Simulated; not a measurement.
# Rh3Cr3As3, PBE: a self-consistent calculation at fixed positions

Program: an electronic-structure code (development build), plane waves with its own PAW datasets. The cell is strained, with displaced atoms. It was generated, and needn't be a real material.

## Input

Lengths are in Å, energies in eV and positions fractional. Keys for the starting density, mixing and convergence are left out.

```yaml
crystal:
  lattice:
    - [6.470748, -0.006393, -0.015965]
    - [-3.240911, 5.610476, -0.023052]
    - [-0.009298, -0.02087, 3.776784]
  atoms:
    - { symbol: Rh, position: [0.257351, 0.998167, 0.986731] }
    - { symbol: Rh, position: [0.741426, 0.73048, 0.982838] }
    - { symbol: Rh, position: [0.997673, 0.257173, 0.000872] }
    - { symbol: Cr, position: [0.596658, 0.001042, 0.474863] }
    - { symbol: Cr, position: [0.409606, 0.413578, 0.502508] }
    - { symbol: Cr, position: [0.997781, 0.582451, 0.504844] }
    - { symbol: As, position: [0.002413, 0.995735, 0.497771] }
    - { symbol: As, position: [0.337908, 0.665452, 0.015982] }
    - { symbol: As, position: [0.655807, 0.326258, 0.999299] }
kpoints:
  mp_grid: { grid: [3, 3, 5], shift: [0.5, 0.5, 0.5] }
magnetization:
  spin_polarized: false
scf:
  occupations: { method: fermi_dirac }
  lower_state_search: "off"
hamiltonian:
  pseudopotentials: { kind: paw }
  xc: pbe
basis:
  ecutwfc: 420
```

## Result

- Free energy: -43910.3607 eV per cell, -4878.9290 eV per atom (its zero depends on the PAW datasets)
- Energy extrapolated to zero smearing: -43910.1148 eV per cell
- Valence electrons: 138
- k-points at the start of the run: 23
- Spin: not polarised

Electrons near each atom are the smooth valence density's integral over a sphere (radii in Å: Rh 1.40, Cr 1.40, As 1.40). The spheres may overlap, only waves up to 11 Å⁻¹ are summed, and the values aren't ionic charges.

| Atom | Electrons |
|---|---|
| Rh 1 | 16.49 |
| Rh 2 | 16.48 |
| Rh 3 | 16.43 |
| Cr 4 | 13.14 |
| Cr 5 | 13.16 |
| Cr 6 | 13.11 |
| As 7 | 14.51 |
| As 8 | 14.45 |
| As 9 | 14.51 |

Long-wave Fourier components of the smooth valence density, as its integral over the cell times exp(-iG·r), in electrons:

| h k l | d, Å | Re | Im |
|---|---|---|---|
| 1 -1 0 | 5.609 | 5.22 | -0.46 |
| 0 1 0 | 5.607 | 3.79 | -0.26 |
| 1 0 0 | 5.600 | 4.03 | 0.31 |
| 0 0 1 | 3.777 | 17.0 | -0.11 |
| 1 -2 0 | 3.240 | 5.34 | -6.29 |
| 2 -1 0 | 3.235 | 6.30 | 3.85 |
| 1 1 0 | 3.234 | 7.16 | -4.50 |
| 0 1 -1 | 3.148 | -3.59 | 0.46 |
| 1 0 -1 | 3.145 | -4.95 | -1.90 |
| 1 -1 1 | 3.135 | -0.83 | 1.61 |
| 1 -1 -1 | 3.131 | -6.89 | -3.64 |
| 1 0 1 | 3.117 | -5.42 | 1.34 |
| 0 1 1 | 3.116 | -4.39 | -1.10 |
| 2 -2 0 | 2.805 | 5.33 | -2.18 |

This state isn't known to be the ground state.
